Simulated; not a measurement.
# LaNd2CoO5, PBE +U: a self-consistent calculation at fixed positions

Program: an electronic-structure code (development build), plane waves with its own PAW datasets. The cell is a known structure type with other elements put in, at an estimated volume. It was generated, and needn't be a real material.

## Input

Lengths are in Å, energies in eV and positions fractional. Keys for the starting density, mixing and convergence are left out.

```yaml
crystal:
  lattice:
    - [0.0, 5.80611032, 0.0]
    - [3.72582469, 0.0, 0.0]
    - [1.86291284, 2.90305466, -5.7554554]
  atoms:
    - { symbol: La, position: [0.0, 0.0, 0.0] }
    - { symbol: Nd, position: [0.7033, 0.2033, 0.5934] }
    - { symbol: Nd, position: [0.2967, 0.7967, 0.4066] }
    - { symbol: Co, position: [0.5, 0.5, 0.0] }
    - { symbol: O, position: [0.5, 0.0, 0.0] }
    - { symbol: O, position: [0.11, 0.353, 0.294] }
    - { symbol: O, position: [0.596, 0.353, 0.294] }
    - { symbol: O, position: [0.89, 0.647, 0.706] }
    - { symbol: O, position: [0.404, 0.647, 0.706] }
kpoints:
  mp_grid: { grid: [4, 5, 3], shift: [0.5, 0.0, 0.5] }
magnetization:
  spin_polarized: true
scf:
  occupations: { method: fermi_dirac }
hamiltonian:
  pseudopotentials: { kind: paw }
  xc: pbe
  hubbard:
    projectors: all-electron-ortho-atomic
    sites:
      - { species: Co, l: d, u_eff: 2.92 }
      - { species: Nd, l: f, u_eff: 6.55 }
basis:
  ecutwfc: 420
```

## Result

- Free energy: -28882.7987 eV per cell, -3209.1999 eV per atom (its zero depends on the PAW datasets)
- Energy extrapolated to zero smearing: -28882.7637 eV per cell
- Valence electrons: 86
- k-points at the start of the run: 30 (the crystal's symmetry wasn't imposed)
- Spin: collinear
- Total spin moment of the cell: about 8.6 μB

Electrons near each atom are the smooth valence density's integral over a sphere (radii in Å: La 1.40, Nd 1.40, Co 1.39, O 0.95). The spheres may overlap, only waves up to 11 Å⁻¹ are summed, and the values aren't ionic charges. The spin moments are the program's own, from other spheres that don't overlap.

| Atom | Electrons | Spin moment, μB |
|---|---|---|
| La 1 | 8.07 | -0.04 |
| Nd 2 | 11.71 | 2.86 |
| Nd 3 | 11.71 | 2.86 |
| Co 4 | 17.16 | 2.19 |
| O 5 | 5.82 | 0.08 |
| O 6 | 5.68 | 0.03 |
| O 7 | 5.68 | 0.03 |
| O 8 | 5.68 | 0.03 |
| O 9 | 5.68 | 0.03 |

Long-wave Fourier components of the smooth valence density, as its integral over the cell times exp(-iG·r), in electrons:

| h k l | d, Å | Re | Im |
|---|---|---|---|
| 0 0 1 | 5.755 | 4.55 | 0.00 |
| 1 0 0 | 5.184 | -19.8 | 0.00 |
| 1 0 1 | 5.184 | -19.8 | 0.00 |
| 0 1 1 | 3.545 | -10.9 | 0.00 |
| 0 1 0 | 3.545 | -10.9 | 0.00 |
| 1 0 -1 | 3.201 | -1.40 | 0.00 |
| 1 0 2 | 3.201 | -1.40 | 0.00 |
| 1 1 1 | 3.136 | -0.76 | -0.01 |
| 1 -1 0 | 3.136 | -0.76 | 0.01 |
| 2 0 1 | 2.903 | 15.5 | 0.00 |
| 0 0 2 | 2.878 | 10.2 | 0.00 |
| 1 -1 -1 | 2.754 | 20.7 | -0.01 |
| 1 1 2 | 2.754 | 20.7 | 0.01 |
| 1 1 0 | 2.754 | 20.7 | 0.01 |

This state isn't known to be the ground state. An open f shell has many self-consistent states, and a run often ends in a higher one.
